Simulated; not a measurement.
# Cs2Sm2Hg2Se6, PBE: a self-consistent calculation at fixed positions

Program: an electronic-structure code (development build), plane waves with its own PAW datasets. The cell is disordered. It was generated, and needn't be a real material.

## Input

Lengths are in Å, energies in eV and positions fractional. Keys for the starting density, mixing and convergence are left out.

```yaml
crystal:
  lattice:
    - [8.633446, -1.400883, 0.210871]
    - [-2.312886, 8.650615, -2.934249]
    - [1.209908, 1.175595, 5.30929]
  atoms:
    - { symbol: Cs, position: [0.835022, 0.330594, 0.82327] }
    - { symbol: Cs, position: [0.740186, 0.638753, 0.421011] }
    - { symbol: Sm, position: [0.365299, 0.382783, 0.882956] }
    - { symbol: Sm, position: [0.08411, 0.054329, 0.538854] }
    - { symbol: Hg, position: [0.022017, 0.766119, 0.86646] }
    - { symbol: Hg, position: [0.101507, 0.494922, 0.284172] }
    - { symbol: Se, position: [0.738936, 0.071565, 0.30366] }
    - { symbol: Se, position: [0.631161, 0.808945, 0.000733] }
    - { symbol: Se, position: [0.259403, 0.804969, 0.435748] }
    - { symbol: Se, position: [0.451644, 0.081266, 0.641892] }
    - { symbol: Se, position: [0.305373, 0.690187, 0.823924] }
    - { symbol: Se, position: [0.478442, 0.252919, 0.279891] }
kpoints:
  mp_grid: { grid: [3, 2, 4], shift: [0.5, 0.0, 0.5] }
magnetization:
  spin_polarized: false
scf:
  occupations: { method: fermi_dirac }
  lower_state_search: "off"
hamiltonian:
  pseudopotentials: { kind: paw }
  xc: pbe
basis:
  ecutwfc: 420
```

## Result

- Free energy: -88265.8727 eV per cell, -7355.4894 eV per atom (its zero depends on the PAW datasets)
- Energy extrapolated to zero smearing: -88264.9015 eV per cell
- Valence electrons: 186
- k-points at the start of the run: 12
- Spin: not polarised

Electrons near each atom are the smooth valence density's integral over a sphere (radii in Å: Cs 1.40, Sm 1.40, Hg 1.40, Se 1.40). The spheres may overlap, only waves up to 11 Å⁻¹ are summed, and the values aren't ionic charges.

| Atom | Electrons |
|---|---|
| Cs 1 | 6.70 |
| Cs 2 | 6.70 |
| Sm 3 | 13.62 |
| Sm 4 | 13.60 |
| Hg 5 | 18.58 |
| Hg 6 | 18.55 |
| Se 7 | 14.77 |
| Se 8 | 14.74 |
| Se 9 | 14.86 |
| Se 10 | 14.82 |
| Se 11 | 14.81 |
| Se 12 | 14.89 |

Long-wave Fourier components of the smooth valence density, as its integral over the cell times exp(-iG·r), in electrons:

| h k l | d, Å | Re | Im |
|---|---|---|---|
| 0 1 0 | 8.619 | 9.19 | 16.0 |
| 1 0 0 | 7.933 | -7.15 | -27.2 |
| 1 -1 0 | 7.389 | -23.1 | -5.63 |
| 0 0 1 | 5.435 | -6.26 | 0.86 |
| 1 1 0 | 4.976 | 0.17 | 38.8 |
| 1 -1 1 | 4.918 | 30.6 | 26.6 |
| 1 0 1 | 4.850 | 12.4 | 11.5 |
| 0 1 -1 | 4.782 | -3.90 | 13.2 |
| 1 -2 0 | 4.581 | 11.8 | 3.69 |
| 0 1 1 | 4.432 | -42.8 | 22.9 |
| 0 2 0 | 4.309 | -21.0 | -5.01 |
| 2 -1 0 | 4.266 | -17.8 | 15.2 |
| 1 0 -1 | 4.189 | -22.9 | 12.6 |
| 1 -1 -1 | 3.984 | -1.06 | 7.45 |

This state isn't known to be the ground state.
